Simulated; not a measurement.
# Cl4YbCs2, a composed functional: a self-consistent calculation at fixed positions

Program: an electronic-structure code (development build), plane waves with its own PAW datasets. The cell is a known structure type with other elements put in, at an estimated volume. It was generated, and needn't be a real material.

## Input

Lengths are in Å, energies in eV and positions fractional. Keys for the starting density, mixing and convergence are left out.

```yaml
crystal:
  lattice:
    - [0.0, 5.493338, 0.0]
    - [5.493338, 0.0, 0.0]
    - [2.746669, 2.746669, -8.714431]
  atoms:
    - { symbol: Cl, position: [0.1586, 0.1586, 0.6828] }
    - { symbol: Cl, position: [0.8414, 0.8414, 0.3172] }
    - { symbol: Yb, position: [0.0, 0.0, 0.0] }
    - { symbol: Cs, position: [0.3554, 0.3554, 0.2892] }
    - { symbol: Cs, position: [0.6446, 0.6446, 0.7108] }
    - { symbol: Cl, position: [0.0, 0.5, 0.0] }
    - { symbol: Cl, position: [0.5, 0.0, 0.0] }
kpoints:
  mp_grid: { grid: [4, 4, 2], shift: [0.5, 0.5, 0.0] }
magnetization:
  spin_polarized: false
scf:
  occupations: { method: fermi_dirac }
  lower_state_search: standard
hamiltonian:
  pseudopotentials: { kind: paw }
  xc: { exchange: r2scan, correlation: pbesol }
basis:
  ecutwfc: 500
```

## Result

- Free energy: -29573.0503 eV per cell, -4224.7215 eV per atom (its zero depends on the PAW datasets)
- Energy extrapolated to zero smearing: -29573.0488 eV per cell
- Valence electrons: 70
- k-points at the start of the run: 12
- Spin: not polarised

Electrons near each atom are the smooth valence density's integral over a sphere (radii in Å: Cl 1.28, Yb 1.40, Cs 1.40). The spheres may overlap, only waves up to 11 Å⁻¹ are summed, and the values aren't ionic charges.

| Atom | Electrons |
|---|---|
| Cl 1 | 6.25 |
| Cl 2 | 6.25 |
| Yb 3 | 22.08 |
| Cs 4 | 6.68 |
| Cs 5 | 6.68 |
| Cl 6 | 6.29 |
| Cl 7 | 6.29 |

Long-wave Fourier components of the smooth valence density, as its integral over the cell times exp(-iG·r), in electrons:

| h k l | d, Å | Re | Im |
|---|---|---|---|
| 0 0 1 | 8.714 | 26.5 | 0.00 |
| 0 1 0 | 5.239 | 19.5 | 0.00 |
| 0 1 1 | 5.239 | 19.5 | 0.00 |
| 1 0 0 | 5.239 | 19.5 | 0.00 |
| 1 0 1 | 5.239 | 19.5 | 0.00 |
| 0 0 2 | 4.357 | 13.8 | 0.00 |
| 0 1 2 | 3.991 | 17.7 | 0.00 |
| 0 1 -1 | 3.991 | 17.7 | 0.00 |
| 1 0 2 | 3.991 | 17.7 | 0.00 |
| 1 0 -1 | 3.991 | 17.7 | 0.00 |
| 1 1 1 | 3.884 | 27.8 | 0.00 |
| 1 -1 0 | 3.884 | 27.8 | 0.00 |
| 1 1 0 | 3.548 | 3.71 | 0.00 |
| 1 1 2 | 3.548 | 3.71 | 0.00 |

This state isn't known to be the ground state.
